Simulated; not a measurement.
# TaS2, PBE0: a self-consistent calculation at fixed positions

Program: an electronic-structure code (development build), plane waves with its own PAW datasets. The cell is strained, with displaced atoms. It was generated, and needn't be a real material.

## Input

Lengths are in Å, energies in eV and positions fractional. Keys for the starting density, mixing and convergence are left out.

```yaml
crystal:
  lattice:
    - [3.396708, 0.020276, 0.006723]
    - [-1.680795, 2.961814, 0.007018]
    - [0.011761, 0.020966, 6.05633]
  atoms:
    - { symbol: Ta, position: [0.050965, 0.972778, 0.034871] }
    - { symbol: S, position: [0.406713, 0.770062, 0.241371] }
    - { symbol: S, position: [0.648113, 0.335443, 0.771532] }
kpoints:
  mp_grid: { grid: [4, 4, 2], shift: [0, 0, 0] }
magnetization:
  spin_polarized: false
scf:
  occupations: { method: fermi_dirac, width: 0.0351 }
hamiltonian:
  pseudopotentials: { kind: paw }
  xc: pbe0
basis:
  ecutwfc: 420
```

## Result

The hybrid ran on the mesh above. Its free energy and density were then corrected to a 6×6×3 mesh, by adding the change that a PBE run showed between the two meshes.

- Free energy: -11737.6785 eV per cell, -3912.5595 eV per atom (its zero depends on the PAW datasets)
- Valence electrons: 25
- k-points at the start of the run: 20
- Spin: not polarised

Electrons near each atom are the smooth valence density's integral over a sphere (radii in Å: Ta 1.40, S 1.32). The spheres may overlap, only waves up to 11 Å⁻¹ are summed, and the values aren't ionic charges.

| Atom | Electrons |
|---|---|
| Ta 1 | 11.62 |
| S 2 | 5.88 |
| S 3 | 5.43 |

Long-wave Fourier components of the smooth valence density, as its integral over the cell times exp(-iG·r), in electrons:

| h k l | d, Å | Re | Im |
|---|---|---|---|
| 0 0 1 | 6.056 | 11.3 | -2.30 |
| 0 0 2 | 3.028 | 0.75 | -2.41 |
| 0 1 0 | 2.972 | 5.38 | 1.48 |
| 1 0 0 | 2.964 | 2.38 | -1.40 |
| 1 -1 0 | 2.934 | 2.93 | -3.47 |
| 0 1 1 | 2.675 | 9.39 | -1.72 |
| 1 0 1 | 2.670 | 1.63 | -2.24 |
| 0 1 -1 | 2.661 | 1.20 | 3.39 |
| 1 0 -1 | 2.655 | 7.98 | -0.94 |
| 1 -1 -1 | 2.640 | 1.68 | -2.31 |
| 1 -1 1 | 2.640 | 7.32 | -3.21 |
| 0 1 2 | 2.128 | 4.59 | -1.50 |
| 1 0 2 | 2.126 | 3.91 | -2.90 |
| 0 1 -2 | 2.114 | 2.98 | 2.21 |

This state isn't known to be the ground state.
